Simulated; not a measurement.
# KF6RhRb2, LDA with on-site exact exchange: a self-consistent calculation at fixed positions

Program: an electronic-structure code (development build), plane waves with its own PAW datasets. The cell is strained, with displaced atoms. It was generated, and needn't be a real material.

## Input

Lengths are in Å, energies in eV and positions fractional. Keys for the starting density, mixing and convergence are left out.

```yaml
crystal:
  lattice:
    - [0.085307, 4.470683, 4.349236]
    - [4.423754, -0.003464, 4.438008]
    - [4.248119, 4.383819, 0.172171]
  atoms:
    - { symbol: K, position: [0.49438, 0.494249, 0.49671] }
    - { symbol: F, position: [0.750078, 0.211719, 0.222192] }
    - { symbol: F, position: [0.216287, 0.750734, 0.228262] }
    - { symbol: F, position: [0.188387, 0.765819, 0.796562] }
    - { symbol: F, position: [0.756383, 0.241104, 0.773887] }
    - { symbol: F, position: [0.220422, 0.208829, 0.793851] }
    - { symbol: F, position: [0.770755, 0.79987, 0.217604] }
    - { symbol: Rh, position: [0.98847, 0.002704, 0.027976] }
    - { symbol: Rb, position: [0.259159, 0.235126, 0.272948] }
    - { symbol: Rb, position: [0.781636, 0.711187, 0.753133] }
kpoints:
  mp_grid: { grid: [4, 4, 4], shift: [0.0, 0.0, 0.5] }
magnetization:
  spin_polarized: true
scf:
  occupations: { method: fermi_dirac }
hamiltonian:
  pseudopotentials: { kind: paw }
  xc: lda
  hubbard:
    projectors: all-electron-ortho-atomic
    sites: [{ species: Rh, l: d, exx: { coeff: 0.25 } }]
basis:
  ecutwfc: 420
```

## Result

- Free energy: -18880.0293 eV per cell, -1888.0029 eV per atom (its zero depends on the PAW datasets)
- Energy extrapolated to zero smearing: -18880.0293 eV per cell
- Valence electrons: 86
- k-points at the start of the run: 32
- Spin: collinear, with every site's spin moment under 0.01 μB

Electrons near each atom are the smooth valence density's integral over a sphere (radii in Å: K 1.40, F 0.96, Rh 1.40, Rb 1.40). The spheres may overlap, only waves up to 11 Å⁻¹ are summed, and the values aren't ionic charges.

| Atom | Electrons |
|---|---|
| K 1 | 7.99 |
| F 2 | 6.85 |
| F 3 | 6.72 |
| F 4 | 6.69 |
| F 5 | 6.66 |
| F 6 | 6.75 |
| F 7 | 6.78 |
| Rh 8 | 17.48 |
| Rb 9 | 7.44 |
| Rb 10 | 7.44 |

Eigenvalues of the Hubbard occupation matrices (spin up; spin down):

- Rh 8 4d: 0.30 0.33 0.99 0.99 0.99; 0.30 0.33 0.99 0.99 0.99

Long-wave Fourier components of the smooth valence density, as its integral over the cell times exp(-iG·r), in electrons:

| h k l | d, Å | Re | Im |
|---|---|---|---|
| 0 1 0 | 5.118 | 12.2 | -0.58 |
| 1 1 1 | 5.112 | 16.1 | -1.47 |
| 1 0 0 | 4.973 | 13.9 | 1.28 |
| 0 0 1 | 4.844 | 13.7 | -2.65 |
| 1 0 1 | 4.428 | 21.0 | 2.15 |
| 1 1 0 | 4.301 | 21.0 | 5.39 |
| 0 1 1 | 4.287 | 21.2 | -3.83 |
| 1 2 1 | 3.133 | 15.5 | -0.51 |
| 2 1 1 | 3.116 | 14.2 | 1.11 |
| 1 -1 0 | 3.114 | 13.9 | -2.92 |
| 0 1 -1 | 3.055 | 14.3 | 4.86 |
| 1 1 2 | 3.047 | 14.5 | -6.82 |
| 1 0 -1 | 2.948 | 14.3 | 0.10 |
| 1 -1 1 | 2.671 | 7.52 | -1.14 |

This state isn't known to be the ground state.
